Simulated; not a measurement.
# MgV, a composed functional: a self-consistent calculation at fixed positions

Program: an electronic-structure code (development build), plane waves with its own PAW datasets. The cell is a known structure type with other elements put in, at an estimated volume. It was generated, and needn't be a real material.

## Input

Lengths are in Å, energies in eV and positions fractional. Keys for the starting density, mixing and convergence are left out.

```yaml
crystal:
  lattice:
    - [0.0, 2.442695, 2.442695]
    - [2.442695, 0.0, 2.442695]
    - [2.442695, 2.442695, 0.0]
  atoms:
    - { symbol: Mg, position: [0.0, 0.0, 0.0] }
    - { symbol: V, position: [0.5, 0.5, 0.5] }
kpoints:
  mp_grid: { grid: [4, 4, 4], shift: [0, 0, 0] }
magnetization:
  spin_polarized: false
scf:
  occupations: { method: fermi_dirac, width: 0.0127 }
hamiltonian:
  pseudopotentials: { kind: paw }
  xc: { exchange: pbe, correlation: pbe, exx: { coeff: 0.123 } }
basis:
  ecutwfc: 420
```

## Result

The hybrid ran on the mesh above. Its free energy and density were then corrected to a 6×6×6 mesh, by adding the change that a PBE run showed between the two meshes.

- Free energy: -4832.4056 eV per cell, -2416.2028 eV per atom (its zero depends on the PAW datasets)
- Valence electrons: 23
- k-points at the start of the run: 8
- Spin: not polarised

Electrons near each atom are the smooth valence density's integral over a sphere (radii in Å: Mg 1.40, V 1.40). The spheres may overlap, only waves up to 11 Å⁻¹ are summed, and the values aren't ionic charges.

| Atom | Electrons |
|---|---|
| Mg 1 | 9.74 |
| V 2 | 12.22 |

Long-wave Fourier components of the smooth valence density, as its integral over the cell times exp(-iG·r), in electrons:

| h k l | d, Å | Re | Im |
|---|---|---|---|
| 0 0 1 | 2.821 | -1.00 | 0.00 |
| 0 1 0 | 2.821 | -1.00 | 0.00 |
| 1 0 0 | 2.821 | -1.00 | 0.00 |
| 1 1 1 | 2.821 | -1.00 | 0.00 |
| 0 1 1 | 2.443 | 13.4 | 0.00 |
| 1 0 1 | 2.443 | 13.4 | 0.00 |
| 1 1 0 | 2.443 | 13.4 | 0.00 |
| 0 1 -1 | 1.727 | 9.95 | 0.00 |
| 1 0 -1 | 1.727 | 9.95 | 0.00 |
| 1 1 2 | 1.727 | 9.95 | 0.00 |
| 1 2 1 | 1.727 | 9.95 | 0.00 |
| 1 -1 0 | 1.727 | 9.95 | 0.00 |
| 2 1 1 | 1.727 | 9.95 | 0.00 |
| 0 1 2 | 1.473 | 0.80 | 0.00 |

This state isn't known to be the ground state.
